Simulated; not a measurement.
# EuF2, a composed functional: a self-consistent calculation at fixed positions

Program: an electronic-structure code (development build), plane waves with its own PAW datasets. The cell matches entry 1010395 of the Crystallography Open Database, at 0.997 times its volume per atom.

## Input

Lengths are in Å, energies in eV and positions fractional. Keys for the starting density, mixing and convergence are left out.

```yaml
crystal:
  lattice:
    - [0.0, 2.895263, 2.895263]
    - [2.895263, 0.0, 2.895263]
    - [2.895263, 2.895263, 0.0]
  atoms:
    - { symbol: Eu, position: [0.0, 0.0, 0.0], spin: 7.0 }
    - { symbol: F, position: [0.25, 0.25, 0.25] }
    - { symbol: F, position: [0.75, 0.75, 0.75] }
kpoints:
  mp_grid: { grid: [3, 3, 3], shift: [0, 0, 0] }
magnetization:
  spin_polarized: true
scf:
  occupations: { method: fermi_dirac }
hamiltonian:
  pseudopotentials: { kind: paw }
  xc:
    exchange: pbe
    correlation: pbe
    exx: { coeff: 0.249, omega: 0.323 }
basis:
  ecutwfc: 420
```

## Result

- Free energy: -10391.0573 eV per cell, -3463.6858 eV per atom (its zero depends on the PAW datasets)
- Energy extrapolated to zero smearing: -10391.0572 eV per cell
- Valence electrons: 31
- k-points at the start of the run: 4
- Spin: collinear
- Total spin moment of the cell: about 7.0 μB

Electrons near each atom are the smooth valence density's integral over a sphere (radii in Å: Eu 1.40, F 0.96). The spheres may overlap, only waves up to 11 Å⁻¹ are summed, and the values aren't ionic charges. The spin moments are the program's own, from other spheres that don't overlap.

| Atom | Electrons | Spin moment, μB |
|---|---|---|
| Eu 1 | 14.86 | 6.80 |
| F 2 | 6.76 | 0.00 |
| F 3 | 6.76 | 0.00 |

Long-wave Fourier components of the smooth valence density, as its integral over the cell times exp(-iG·r), in electrons:

| h k l | d, Å | Re | Im |
|---|---|---|---|
| 0 0 1 | 3.343 | 10.8 | 0.00 |
| 0 1 0 | 3.343 | 10.8 | 0.00 |
| 1 0 0 | 3.343 | 10.8 | 0.00 |
| 1 1 1 | 3.343 | 10.8 | 0.00 |
| 0 1 1 | 2.895 | -1.36 | 0.00 |
| 1 0 1 | 2.895 | -1.36 | 0.00 |
| 1 1 0 | 2.895 | -1.36 | 0.00 |
| 0 1 -1 | 2.047 | 14.6 | 0.00 |
| 1 0 -1 | 2.047 | 14.6 | 0.00 |
| 1 1 2 | 2.047 | 14.6 | 0.00 |
| 1 -1 0 | 2.047 | 14.6 | 0.00 |
| 1 2 1 | 2.047 | 14.6 | 0.00 |
| 2 1 1 | 2.047 | 14.6 | 0.00 |
| 0 1 2 | 1.746 | 4.78 | 0.00 |

This state isn't known to be the ground state.
